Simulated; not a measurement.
# I2Cd4As6, r2SCAN: a self-consistent calculation at fixed positions

Program: an electronic-structure code (development build), plane waves with its own PAW datasets. The cell is a slab in vacuum. It was generated, and needn't be a real material.

## Input

Lengths are in Å, energies in eV and positions fractional. Keys for the starting density, mixing and convergence are left out.

```yaml
crystal:
  lattice:
    - [6.246556, 0.0, 0.0]
    - [-0.687574, -6.315172, 0.0]
    - [0.0, 0.0, 16.106143]
  atoms:
    - { symbol: I, position: [0.875749, 0.675577, 0.048449] }
    - { symbol: I, position: [0.702665, 0.977453, 0.307189] }
    - { symbol: Cd, position: [0.846053, 0.210946, 0.097242] }
    - { symbol: Cd, position: [0.242274, 0.987111, 0.314611] }
    - { symbol: Cd, position: [0.382911, 0.658826, 0.065519] }
    - { symbol: Cd, position: [0.698835, 0.460869, 0.305205] }
    - { symbol: As, position: [0.179273, 0.320316, 0.416448] }
    - { symbol: As, position: [0.205139, 0.122576, 0.166287] }
    - { symbol: As, position: [0.463592, 0.121069, 0.074233] }
    - { symbol: As, position: [0.148223, 0.614492, 0.282717] }
    - { symbol: As, position: [0.449122, 0.488062, 0.194008] }
    - { symbol: As, position: [0.551698, 0.50475, 0.447415] }
kpoints:
  mp_grid: { grid: [3, 3, 1], shift: [0.0, 0.5, 0.0] }
magnetization:
  spin_polarized: false
scf:
  occupations: { method: fermi_dirac }
  lower_state_search: "off"
hamiltonian:
  pseudopotentials: { kind: paw }
  xc: r2scan
basis:
  ecutwfc: 500
```

## Result

- Free energy: -77313.4411 eV per cell, -6442.7868 eV per atom (its zero depends on the PAW datasets)
- Energy extrapolated to zero smearing: -77313.3510 eV per cell
- Valence electrons: 204
- k-points at the start of the run: 5
- Spin: not polarised

Electrons near each atom are the smooth valence density's integral over a sphere (radii in Å: I 1.40, Cd 1.40, As 1.40). The spheres may overlap, only waves up to 11 Å⁻¹ are summed, and the values aren't ionic charges.

| Atom | Electrons |
|---|---|
| I 1 | 15.08 |
| I 2 | 15.11 |
| Cd 3 | 18.74 |
| Cd 4 | 18.87 |
| Cd 5 | 18.68 |
| Cd 6 | 18.86 |
| As 7 | 13.77 |
| As 8 | 14.26 |
| As 9 | 14.27 |
| As 10 | 13.98 |
| As 11 | 14.21 |
| As 12 | 13.81 |

Long-wave Fourier components of the smooth valence density, as its integral over the cell times exp(-iG·r), in electrons:

| h k l | d, Å | Re | Im |
|---|---|---|---|
| 0 0 1 | 16.106 | 25.6 | -136 |
| 0 0 2 | 8.053 | -11.2 | -10.6 |
| 0 1 0 | 6.315 | -20.2 | -12.5 |
| 1 0 0 | 6.210 | -22.8 | -12.4 |
| 0 1 1 | 5.879 | -0.49 | 13.7 |
| 0 1 -1 | 5.879 | 21.9 | 0.69 |
| 1 0 1 | 5.794 | -11.7 | 17.9 |
| 1 0 -1 | 5.794 | 12.4 | -7.57 |
| 0 0 3 | 5.369 | 31.9 | -42.5 |
| 0 1 2 | 4.969 | -19.0 | -4.56 |
| 0 1 -2 | 4.969 | -5.95 | 8.00 |
| 1 0 2 | 4.918 | -4.64 | 12.8 |
| 1 0 -2 | 4.918 | -4.09 | 4.37 |
| 1 -1 0 | 4.689 | 12.7 | -8.95 |

This state isn't known to be the ground state.
